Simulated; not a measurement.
# Pd2Ta, a composed functional: a self-consistent calculation at fixed positions

Program: an electronic-structure code (development build), plane waves with its own PAW datasets. The cell matches entry 1523675 of the Crystallography Open Database, at 1.001 times its volume per atom.

## Input

Lengths are in Å, energies in eV and positions fractional. Keys for the starting density, mixing and convergence are left out.

```yaml
crystal:
  lattice:
    - [0.0, 0.0, 3.791788]
    - [2.897366, 0.0, 0.0]
    - [1.448683, 4.200481, -1.895894]
  atoms:
    - { symbol: Pd, position: [0.339, 0.661, 0.678] }
    - { symbol: Pd, position: [0.661, 0.339, 0.322] }
    - { symbol: Ta, position: [0.0, 0.0, 0.0] }
kpoints:
  mp_grid: { grid: [5, 7, 4], shift: [0.5, 0.0, 0.0] }
magnetization:
  spin_polarized: false
scf:
  occupations: { method: gaussian, width: 0.0167 }
  lower_state_search: "off"
hamiltonian:
  pseudopotentials: { kind: paw }
  xc:
    exchange: { pbe: { weight: 1.0, kappa: 0.556, mu: 0.1088 } }
    correlation: lda
basis:
  ecutwfc: 420
```

## Result

- Free energy: -23724.9682 eV per cell, -7908.3227 eV per atom (its zero depends on the PAW datasets)
- Energy extrapolated to zero smearing: -23724.9681 eV per cell
- Valence electrons: 49
- k-points at the start of the run: 71
- Spin: not polarised

Electrons near each atom are the smooth valence density's integral over a sphere (radii in Å: Pd 1.40, Ta 1.40). The spheres may overlap, only waves up to 11 Å⁻¹ are summed, and the values aren't ionic charges.

| Atom | Electrons |
|---|---|
| Pd 1 | 17.58 |
| Pd 2 | 17.58 |
| Ta 3 | 11.27 |

Long-wave Fourier components of the smooth valence density, as its integral over the cell times exp(-iG·r), in electrons:

| h k l | d, Å | Re | Im |
|---|---|---|---|
| 0 0 1 | 4.200 | -3.53 | 0.00 |
| 1 0 0 | 3.456 | -6.07 | 0.00 |
| 1 0 -1 | 3.456 | -6.07 | 0.00 |
| 0 1 0 | 2.739 | -5.66 | 0.00 |
| 0 1 1 | 2.739 | -5.66 | 0.00 |
| 1 1 0 | 2.302 | 22.3 | 0.00 |
| 1 -1 -1 | 2.302 | 22.3 | 0.00 |
| 1 0 1 | 2.253 | 21.6 | 0.00 |
| 1 0 -2 | 2.253 | 21.6 | 0.00 |
| 0 0 2 | 2.100 | -6.04 | 0.00 |
| 1 1 1 | 2.019 | -3.04 | 0.00 |
| 1 1 -1 | 2.019 | -3.04 | 0.00 |
| 1 -1 0 | 2.019 | -3.04 | 0.00 |
| 1 -1 -2 | 2.019 | -3.04 | 0.00 |

This state isn't known to be the ground state.
